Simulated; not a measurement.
# CH4, r2SCAN: a self-consistent calculation at fixed positions

Program: an electronic-structure code (development build), plane waves with its own PAW datasets. The system is an isolated atom, molecule or cluster in a periodic box.

## Input

Lengths are in Å, energies in eV and positions fractional. Keys for the starting density, mixing and convergence are left out.

```yaml
crystal:
  lattice:
    - [12.399724, 0.0, 0.0]
    - [0.0, 12.330432, 0.0]
    - [0.0, 0.0, 12.399173]
  atoms:
    - { symbol: C, position: [0.485785735, 0.501300988, 0.507028456] }
    - { symbol: H, position: [0.500109653, 0.562351207, 0.435222454] }
    - { symbol: H, position: [0.564796876, 0.489479595, 0.540989346] }
    - { symbol: H, position: [0.439917219, 0.548249245, 0.564777546] }
    - { symbol: H, position: [0.435203124, 0.437648793, 0.475108056] }
kpoints:
  mp_grid: { grid: [1, 1, 1], shift: [0.0, 0.0, 0.0] }
magnetization:
  spin_polarized: false
scf:
  occupations: { method: fermi_dirac }
  lower_state_search: "off"
hamiltonian:
  pseudopotentials: { kind: paw }
  xc: r2scan
basis:
  ecutwfc: 500
```

## Result

- Free energy: -316.4453 eV per cell, -63.2891 eV per atom (its zero depends on the PAW datasets)
- Energy extrapolated to zero smearing: -316.4453 eV per cell
- Valence electrons: 8
- k-points at the start of the run: 1
- Spin: not polarised

Electrons near each atom are the smooth valence density's integral over a sphere (radii in Å: C 1.06, H 0.66). The spheres may overlap, only waves up to 11 Å⁻¹ are summed, and the values aren't ionic charges.

| Atom | Electrons |
|---|---|
| C 1 | 4.55 |
| H 2 | 0.78 |
| H 3 | 0.89 |
| H 4 | 0.89 |
| H 5 | 0.88 |

Long-wave Fourier components of the smooth valence density, as its integral over the cell times exp(-iG·r), in electrons:

| h k l | d, Å | Re | Im |
|---|---|---|---|
| 1 0 0 | 12.400 | -7.54 | -0.70 |
| 0 0 1 | 12.399 | -7.57 | 0.26 |
| 0 1 0 | 12.330 | -7.58 | 0.25 |
| 1 0 1 | 8.768 | 7.16 | 0.43 |
| 1 0 -1 | 8.768 | 7.13 | 0.89 |
| 1 1 0 | 8.743 | 7.15 | 0.39 |
| 1 -1 0 | 8.743 | 7.16 | 0.90 |
| 0 1 1 | 8.743 | 7.18 | -0.48 |
| 0 1 -1 | 8.743 | 7.18 | 0.07 |
| 1 1 1 | 7.146 | -6.78 | -0.10 |
| 1 1 -1 | 7.146 | -6.76 | -0.69 |
| 1 -1 1 | 7.146 | -6.79 | -0.64 |
| 1 -1 -1 | 7.146 | -6.79 | -1.00 |
| 2 0 0 | 6.200 | 6.32 | 1.24 |

This state isn't known to be the ground state.
